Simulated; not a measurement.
# P4C2Si2, a composed functional: a self-consistent calculation at fixed positions

Program: an electronic-structure code (development build), plane waves with its own PAW datasets. The cell is a known structure type with other elements put in, at an estimated volume, with no exact symmetry. It was generated, and needn't be a real material.

## Input

Lengths are in Å, energies in eV and positions fractional. Keys for the starting density, mixing and convergence are left out.

```yaml
crystal:
  lattice:
    - [0.06846142, 5.64211574, -0.05052417]
    - [5.6256091, 0.06846142, -0.00820785]
    - [2.85427624, 2.89986499, -5.02766127]
  atoms:
    - { symbol: P, position: [0.436894, 0.42036, 0.659666] }
    - { symbol: P, position: [0.642026, 0.083402, 0.243165] }
    - { symbol: P, position: [0.870264, 0.907794, 0.737044] }
    - { symbol: P, position: [0.178981, 0.598555, 0.25689] }
    - { symbol: C, position: [0.535416, 0.526689, 0.963646] }
    - { symbol: C, position: [0.264937, 0.749948, 0.488563] }
    - { symbol: Si, position: [0.989388, 0.991836, 0.99098] }
    - { symbol: Si, position: [0.788177, 0.234762, 0.509304] }
kpoints:
  mp_grid: { grid: [4, 4, 4], shift: [0.0, 0.0, 0.5] }
magnetization:
  spin_polarized: false
scf:
  occupations: { method: fermi_dirac, width: 0.0533 }
  lower_state_search: "off"
hamiltonian:
  pseudopotentials: { kind: paw }
  xc:
    exchange: { pbe: { weight: 1.0, kappa: 1.001, mu: 0.1483 } }
    correlation: { pbe: { weight: 1.0, beta: 0.0814 } }
basis:
  ecutwfc: 420
```

## Result

- Free energy: -4696.9360 eV per cell, -587.1170 eV per atom (its zero depends on the PAW datasets)
- Energy extrapolated to zero smearing: -4696.9258 eV per cell
- Valence electrons: 36
- k-points at the start of the run: 32
- Spin: not polarised

Electrons near each atom are the smooth valence density's integral over a sphere (radii in Å: P 1.39, C 1.06, Si 1.40). The spheres may overlap, only waves up to 11 Å⁻¹ are summed, and the values aren't ionic charges.

| Atom | Electrons |
|---|---|
| P 1 | 4.33 |
| P 2 | 4.41 |
| P 3 | 4.75 |
| P 4 | 4.29 |
| C 5 | 3.14 |
| C 6 | 3.26 |
| Si 7 | 3.37 |
| Si 8 | 3.75 |

Long-wave Fourier components of the smooth valence density, as its integral over the cell times exp(-iG·r), in electrons:

| h k l | d, Å | Re | Im |
|---|---|---|---|
| 0 0 1 | 4.998 | -2.18 | 0.30 |
| 1 0 1 | 4.950 | -1.93 | 2.26 |
| 0 1 1 | 4.907 | 0.71 | -0.05 |
| 0 1 0 | 4.896 | -0.43 | 1.89 |
| 1 0 0 | 4.875 | -1.90 | 0.83 |
| 1 1 1 | 4.032 | -0.17 | 0.87 |
| 1 -1 0 | 3.935 | 0.56 | 3.35 |
| 1 1 2 | 3.161 | 7.71 | -7.10 |
| 1 1 0 | 3.116 | 8.23 | 5.90 |
| 1 -1 1 | 3.108 | 6.71 | 6.64 |
| 1 -1 -1 | 3.076 | 4.17 | -7.74 |
| 1 0 2 | 2.891 | -1.01 | -1.08 |
| 0 1 2 | 2.870 | -2.92 | 0.77 |
| 0 1 -1 | 2.863 | -0.58 | -0.28 |

This state isn't known to be the ground state.
